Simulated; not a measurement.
# Sm2Sc2, PBE +U: a self-consistent calculation at fixed positions

Program: an electronic-structure code (development build), plane waves with its own PAW datasets. The cell is a known structure type with other elements put in, at an estimated volume. It was generated, and needn't be a real material.

## Input

Lengths are in Å, energies in eV and positions fractional. Keys for the starting density, mixing and convergence are left out.

```yaml
crystal:
  lattice:
    - [3.03941108, 3.03941108, 6.07882216]
    - [6.07882216, 3.03941108, 3.03941108]
    - [3.03941108, 6.07882216, 3.03941108]
  atoms:
    - { symbol: Sm, position: [0.25, 0.25, 0.25], spin: 5.0 }
    - { symbol: Sm, position: [0.75, 0.75, 0.75], spin: 5.0 }
    - { symbol: Sc, position: [0.0, 0.0, 0.0], spin: 0.0 }
    - { symbol: Sc, position: [0.5, 0.5, 0.5], spin: 0.0 }
kpoints:
  mp_grid: { grid: [5, 5, 5], shift: [0.0, 0.0, 0.0] }
magnetization:
  spin_polarized: true
scf:
  occupations: { method: fermi_dirac, width: 0.1173 }
hamiltonian:
  pseudopotentials: { kind: paw }
  xc: pbe
  hubbard:
    projectors: all-electron-ortho-atomic
    sites: [{ species: Sm, l: f, u_eff: 3.39 }]
basis:
  ecutwfc: 420
```

## Result

- Free energy: -20756.7541 eV per cell, -5189.1885 eV per atom (its zero depends on the PAW datasets)
- Energy extrapolated to zero smearing: -20756.6344 eV per cell
- Valence electrons: 54
- k-points at the start of the run: 19
- Spin: collinear
- Total spin moment of the cell: about 13.8 μB

Electrons near each atom are the smooth valence density's integral over a sphere (radii in Å: Sm 1.40, Sc 1.40). The spheres may overlap, only waves up to 11 Å⁻¹ are summed, and the values aren't ionic charges. The spin moments are the program's own, from other spheres that don't overlap.

| Atom | Electrons | Spin moment, μB |
|---|---|---|
| Sm 1 | 13.97 | 5.89 |
| Sm 2 | 13.97 | 5.89 |
| Sc 3 | 9.60 | 0.50 |
| Sc 4 | 9.60 | 0.50 |

Long-wave Fourier components of the smooth valence density, as its integral over the cell times exp(-iG·r), in electrons:

| h k l | d, Å | Re | Im |
|---|---|---|---|
| 1 0 1 | 3.510 | -5.87 | 0.00 |
| 1 1 0 | 3.510 | -5.87 | 0.00 |
| 2 2 2 | 3.510 | -5.86 | 0.00 |
| 0 1 1 | 3.510 | -5.87 | 0.00 |
| 1 1 2 | 3.039 | 30.3 | 0.00 |
| 1 2 1 | 3.039 | 30.3 | 0.00 |
| 2 1 1 | 3.039 | 30.3 | 0.00 |
| 0 1 -1 | 2.149 | 20.9 | 0.00 |
| 3 2 3 | 2.149 | 20.9 | 0.00 |
| 3 3 2 | 2.149 | 20.9 | 0.00 |
| 1 0 -1 | 2.149 | 20.9 | 0.00 |
| 1 -1 0 | 2.149 | 20.9 | 0.00 |
| 2 3 3 | 2.149 | 20.9 | 0.00 |
| 3 3 4 | 1.833 | -1.58 | 0.00 |

This state isn't known to be the ground state. An open f shell has many self-consistent states, and a run often ends in a higher one.
